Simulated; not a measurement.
# SnSe4Cu2Zn, PBE: a self-consistent calculation at fixed positions

Program: an electronic-structure code (development build), plane waves with its own PAW datasets. The cell is a known structure type with other elements put in, at an estimated volume. It was generated, and needn't be a real material.

## Input

Lengths are in Å, energies in eV and positions fractional. Keys for the starting density, mixing and convergence are left out.

```yaml
crystal:
  lattice:
    - [0.0, 5.661993, 0.0]
    - [5.661993, 0.0, 0.0]
    - [2.830997, 2.830997, -5.545573]
  atoms:
    - { symbol: Sn, position: [0.5, 0.5, 0.0] }
    - { symbol: Se, position: [0.3973, 0.3973, 0.7236] }
    - { symbol: Se, position: [0.6027, 0.1209, 0.2764] }
    - { symbol: Se, position: [0.8791, 0.8791, 0.7236] }
    - { symbol: Se, position: [0.1209, 0.6027, 0.2764] }
    - { symbol: Cu, position: [0.75, 0.25, 0.5] }
    - { symbol: Cu, position: [0.25, 0.75, 0.5] }
    - { symbol: Zn, position: [0.0, 0.0, 0.0] }
kpoints:
  mp_grid: { grid: [4, 4, 3], shift: [0.0, 0.0, 0.5] }
magnetization:
  spin_polarized: false
scf:
  occupations: { method: cold, width: 0.2432 }
  lower_state_search: "off"
hamiltonian:
  pseudopotentials: { kind: paw }
  xc: pbe
basis:
  ecutwfc: 420
```

## Result

- Free energy: -44472.3523 eV per cell, -5559.0440 eV per atom (its zero depends on the PAW datasets)
- Energy extrapolated to zero smearing: -44472.3523 eV per cell
- Valence electrons: 128
- k-points at the start of the run: 17
- Spin: not polarised

Electrons near each atom are the smooth valence density's integral over a sphere (radii in Å: Sn 1.40, Se 1.40, Cu 1.40, Zn 1.40). The spheres may overlap, only waves up to 11 Å⁻¹ are summed, and the values aren't ionic charges.

| Atom | Electrons |
|---|---|
| Sn 1 | 12.45 |
| Se 2 | 15.21 |
| Se 3 | 15.21 |
| Se 4 | 15.21 |
| Se 5 | 15.21 |
| Cu 6 | 18.74 |
| Cu 7 | 18.74 |
| Zn 8 | 11.07 |

Long-wave Fourier components of the smooth valence density, as its integral over the cell times exp(-iG·r), in electrons:

| h k l | d, Å | Re | Im |
|---|---|---|---|
| 0 0 1 | 5.546 | -22.0 | 0.00 |
| 0 1 1 | 5.043 | -2.81 | 0.00 |
| 1 0 1 | 5.043 | -2.81 | 0.00 |
| 0 1 0 | 5.043 | -2.81 | 0.00 |
| 1 0 0 | 5.043 | -2.81 | 0.00 |
| 1 1 1 | 4.004 | -12.8 | 0.00 |
| 1 -1 0 | 4.004 | -12.8 | 0.00 |
| 1 -1 -1 | 3.246 | 47.5 | -45.0 |
| 1 1 0 | 3.246 | 47.5 | 45.0 |
| 1 -1 1 | 3.246 | 47.5 | 45.0 |
| 1 1 2 | 3.246 | 47.5 | -45.0 |
| 0 1 2 | 3.096 | 2.46 | 0.00 |
| 0 1 -1 | 3.096 | 2.46 | 0.00 |
| 1 0 2 | 3.096 | 2.46 | 0.00 |

This state isn't known to be the ground state.
